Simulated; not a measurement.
# Ge2TeS2, PBE: a self-consistent calculation at fixed positions

Program: an electronic-structure code (development build), plane waves with its own PAW datasets. The cell is a known structure type with other elements put in, then strained and with its atoms displaced. It was generated, and needn't be a real material.

## Input

Lengths are in Å, energies in eV and positions fractional. Keys for the starting density, mixing and convergence are left out.

```yaml
crystal:
  lattice:
    - [1.859723, 3.221074, 0.000231]
    - [-1.859939, 3.221199, -3.5e-05]
    - [0.000709, -2.147155, 8.886273]
  atoms:
    - { symbol: Ge, position: [0.469245, 0.377305, 0.153891] }
    - { symbol: Ge, position: [0.619838, 0.575224, 0.823452] }
    - { symbol: Te, position: [0.205605, 0.223951, 0.61655] }
    - { symbol: S, position: [0.803084, 0.64742, 0.316208] }
    - { symbol: S, position: [0.989016, 0.974749, 0.962505] }
kpoints:
  mp_grid: { grid: [6, 6, 2], shift: [0.5, 0.5, 0.0] }
magnetization:
  spin_polarized: false
scf:
  occupations: { method: fermi_dirac }
  lower_state_search: "off"
hamiltonian:
  pseudopotentials: { kind: paw }
  xc: pbe
basis:
  ecutwfc: 420
```

## Result

- Free energy: -17373.7528 eV per cell, -3474.7506 eV per atom (its zero depends on the PAW datasets)
- Energy extrapolated to zero smearing: -17373.7157 eV per cell
- Valence electrons: 56
- k-points at the start of the run: 36
- Spin: not polarised

Electrons near each atom are the smooth valence density's integral over a sphere (radii in Å: Ge 1.40, Te 1.40, S 1.32). The spheres may overlap, only waves up to 11 Å⁻¹ are summed, and the values aren't ionic charges.

| Atom | Electrons |
|---|---|
| Ge 1 | 12.90 |
| Ge 2 | 12.96 |
| Te 3 | 14.02 |
| S 4 | 5.29 |
| S 5 | 5.41 |

Long-wave Fourier components of the smooth valence density, as its integral over the cell times exp(-iG·r), in electrons:

| h k l | d, Å | Re | Im |
|---|---|---|---|
| 0 0 1 | 8.886 | 5.40 | 7.16 |
| 0 0 2 | 4.443 | -8.88 | -8.79 |
| 0 1 0 | 3.198 | -13.3 | -9.41 |
| 1 0 0 | 3.198 | -10.5 | -1.71 |
| 1 1 -1 | 3.198 | -1.77 | 9.02 |
| 0 1 -1 | 3.131 | -4.40 | 3.55 |
| 1 1 0 | 3.131 | 0.12 | -5.60 |
| 1 0 -1 | 3.131 | -9.32 | 4.85 |
| 0 0 3 | 2.962 | -8.77 | 5.81 |
| 1 0 1 | 2.900 | -7.40 | 10.5 |
| 0 1 1 | 2.900 | -7.25 | 5.33 |
| 1 1 -2 | 2.900 | -11.7 | -1.82 |
| 0 1 -2 | 2.757 | 29.5 | -0.33 |
| 1 1 1 | 2.757 | 28.6 | -0.24 |

This state isn't known to be the ground state.
